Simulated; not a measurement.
# Si8Mo6Yb, r2SCAN: a self-consistent calculation at fixed positions

Program: an electronic-structure code (development build), plane waves with its own PAW datasets. The cell is a known structure type with other elements put in, at an estimated volume. It was generated, and needn't be a real material.

## Input

Lengths are in Å, energies in eV and positions fractional. Keys for the starting density, mixing and convergence are left out.

```yaml
crystal:
  lattice:
    - [6.260241, 0.0, 0.0]
    - [0.068392, 6.259866, 0.0]
    - [0.068392, 0.067651, 6.2595]
  atoms:
    - { symbol: Si, position: [0.2397, 0.2397, 0.2397] }
    - { symbol: Si, position: [0.7603, 0.7603, 0.7603] }
    - { symbol: Si, position: [0.3772, 0.1266, 0.7468] }
    - { symbol: Si, position: [0.7468, 0.3772, 0.1266] }
    - { symbol: Si, position: [0.1266, 0.7468, 0.3772] }
    - { symbol: Si, position: [0.6228, 0.8734, 0.2532] }
    - { symbol: Si, position: [0.2532, 0.6228, 0.8734] }
    - { symbol: Si, position: [0.8734, 0.2532, 0.6228] }
    - { symbol: Mo, position: [0.225, 0.41815, 0.56046] }
    - { symbol: Mo, position: [0.56046, 0.225, 0.41815] }
    - { symbol: Mo, position: [0.41815, 0.56046, 0.225] }
    - { symbol: Mo, position: [0.775, 0.58185, 0.43954] }
    - { symbol: Mo, position: [0.43954, 0.775, 0.58185] }
    - { symbol: Mo, position: [0.58185, 0.43954, 0.775] }
    - { symbol: Yb, position: [0.0, 0.0, 0.0] }
kpoints:
  mp_grid: { grid: [3, 3, 3], shift: [0.5, 0.5, 0.5] }
magnetization:
  spin_polarized: false
scf:
  occupations: { method: fermi_dirac, width: 0.0599 }
  lower_state_search: standard
hamiltonian:
  pseudopotentials: { kind: paw }
  xc: r2scan
basis:
  ecutwfc: 500
```

## Result

- Free energy: -48713.4530 eV per cell, -3247.5635 eV per atom (its zero depends on the PAW datasets)
- Energy extrapolated to zero smearing: -48713.3915 eV per cell
- Valence electrons: 140
- k-points at the start of the run: 6
- Spin: not polarised

Electrons near each atom are the smooth valence density's integral over a sphere (radii in Å: Si 1.40, Mo 1.40, Yb 1.40). The spheres may overlap, only waves up to 11 Å⁻¹ are summed, and the values aren't ionic charges.

| Atom | Electrons |
|---|---|
| Si 1 | 3.88 |
| Si 2 | 3.88 |
| Si 3 | 3.83 |
| Si 4 | 3.83 |
| Si 5 | 3.83 |
| Si 6 | 3.83 |
| Si 7 | 3.83 |
| Si 8 | 3.83 |
| Mo 9 | 13.57 |
| Mo 10 | 13.57 |
| Mo 11 | 13.57 |
| Mo 12 | 13.57 |
| Mo 13 | 13.57 |
| Mo 14 | 13.57 |
| Yb 15 | 22.22 |

Long-wave Fourier components of the smooth valence density, as its integral over the cell times exp(-iG·r), in electrons:

| h k l | d, Å | Re | Im |
|---|---|---|---|
| 0 0 1 | 6.260 | -18.0 | 0.00 |
| 0 1 0 | 6.260 | -18.0 | 0.00 |
| 1 0 0 | 6.260 | -18.0 | 0.00 |
| 1 0 1 | 4.450 | 29.6 | 0.00 |
| 0 1 1 | 4.450 | 29.6 | 0.00 |
| 1 1 0 | 4.450 | 29.6 | 0.00 |
| 0 1 -1 | 4.402 | 27.6 | 0.00 |
| 1 0 -1 | 4.402 | 27.6 | 0.00 |
| 1 -1 0 | 4.402 | 27.6 | 0.00 |
| 1 1 1 | 3.654 | 33.6 | 0.00 |
| 1 -1 1 | 3.601 | 22.4 | 0.00 |
| 1 1 -1 | 3.601 | 22.4 | 0.00 |
| 1 -1 -1 | 3.601 | 22.4 | 0.00 |
| 0 0 2 | 3.130 | 16.7 | 0.00 |

This state isn't known to be the ground state.
